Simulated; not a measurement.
# Dy2B4O8Cl2, a composed functional: a self-consistent calculation at fixed positions

Program: an electronic-structure code (development build), plane waves with its own PAW datasets. The cell is a slab in vacuum. It was generated, and needn't be a real material.

## Input

Lengths are in Å, energies in eV and positions fractional. Keys for the starting density, mixing and convergence are left out.

```yaml
crystal:
  lattice:
    - [6.643052, 0.0, 0.0]
    - [1.283207, 8.103456, 0.0]
    - [0.0, 0.0, 13.894253]
  atoms:
    - { symbol: Dy, position: [0.12697, 0.214042, 0.148986] }
    - { symbol: Dy, position: [0.976386, 0.779324, 0.023331] }
    - { symbol: B, position: [0.580731, 0.179367, 0.216332] }
    - { symbol: B, position: [0.728969, 0.792064, 0.250133] }
    - { symbol: O, position: [0.874725, 0.077228, 0.036912] }
    - { symbol: O, position: [0.235304, 0.911727, 0.129713] }
    - { symbol: O, position: [0.416716, 0.198763, 0.269126] }
    - { symbol: O, position: [0.888308, 0.783149, 0.190888] }
    - { symbol: O, position: [0.788209, 0.171555, 0.236308] }
    - { symbol: O, position: [0.521203, 0.810818, 0.225331] }
    - { symbol: B, position: [0.672202, 0.147781, 0.034484] }
    - { symbol: B, position: [0.440408, 0.844494, 0.13184] }
    - { symbol: O, position: [0.538265, 0.169263, 0.111067] }
    - { symbol: O, position: [0.57644, 0.819365, 0.054914] }
    - { symbol: Cl, position: [0.82701, 0.451692, 0.039264] }
    - { symbol: Cl, position: [0.289948, 0.535979, 0.126464] }
kpoints:
  mp_grid: { grid: [3, 3, 1], shift: [0.0, 0.0, 0.0] }
magnetization:
  spin_polarized: false
scf:
  occupations: { method: fermi_dirac, width: 0.0753 }
  lower_state_search: "off"
hamiltonian:
  pseudopotentials: { kind: paw }
  xc:
    exchange: { pbe: { weight: 1.0, kappa: 0.83, mu: 0.172 } }
    correlation: { pbe: { weight: 1.0, beta: 0.0658 } }
basis:
  ecutwfc: 420
```

## Result

- Free energy: -28360.6008 eV per cell, -1772.5376 eV per atom (its zero depends on the PAW datasets)
- Energy extrapolated to zero smearing: -28359.9574 eV per cell
- Valence electrons: 114
- k-points at the start of the run: 5
- Spin: not polarised

Electrons near each atom are the smooth valence density's integral over a sphere (radii in Å: Dy 1.40, B 1.15, O 0.95, Cl 1.28). The spheres may overlap, only waves up to 11 Å⁻¹ are summed, and the values aren't ionic charges.

| Atom | Electrons |
|---|---|
| Dy 1 | 17.56 |
| Dy 2 | 17.63 |
| B 3 | 5.12 |
| B 4 | 4.12 |
| O 5 | 5.74 |
| O 6 | 5.76 |
| O 7 | 5.80 |
| O 8 | 5.74 |
| O 9 | 5.68 |
| O 10 | 5.91 |
| B 11 | 4.03 |
| B 12 | 4.99 |
| O 13 | 5.90 |
| O 14 | 5.70 |
| Cl 15 | 6.14 |
| Cl 16 | 6.14 |

Long-wave Fourier components of the smooth valence density, as its integral over the cell times exp(-iG·r), in electrons:

| h k l | d, Å | Re | Im |
|---|---|---|---|
| 0 0 1 | 13.894 | 70.0 | -68.3 |
| 0 1 0 | 8.104 | 23.0 | 0.73 |
| 0 1 1 | 7.000 | 2.08 | -7.05 |
| 0 1 -1 | 7.000 | 20.8 | 25.0 |
| 0 0 2 | 6.947 | 3.74 | -58.8 |
| 1 0 0 | 6.561 | 14.0 | 3.64 |
| 1 0 1 | 5.933 | 15.2 | 5.04 |
| 1 0 -1 | 5.933 | 23.3 | 2.66 |
| 1 1 0 | 5.541 | -9.50 | 8.52 |
| 0 1 2 | 5.274 | -7.70 | 7.73 |
| 0 1 -2 | 5.274 | -0.38 | 29.4 |
| 1 1 1 | 5.147 | -2.35 | 16.8 |
| 1 1 -1 | 5.147 | -0.84 | -2.98 |
| 1 0 2 | 4.770 | 9.90 | 0.17 |

This state isn't known to be the ground state.
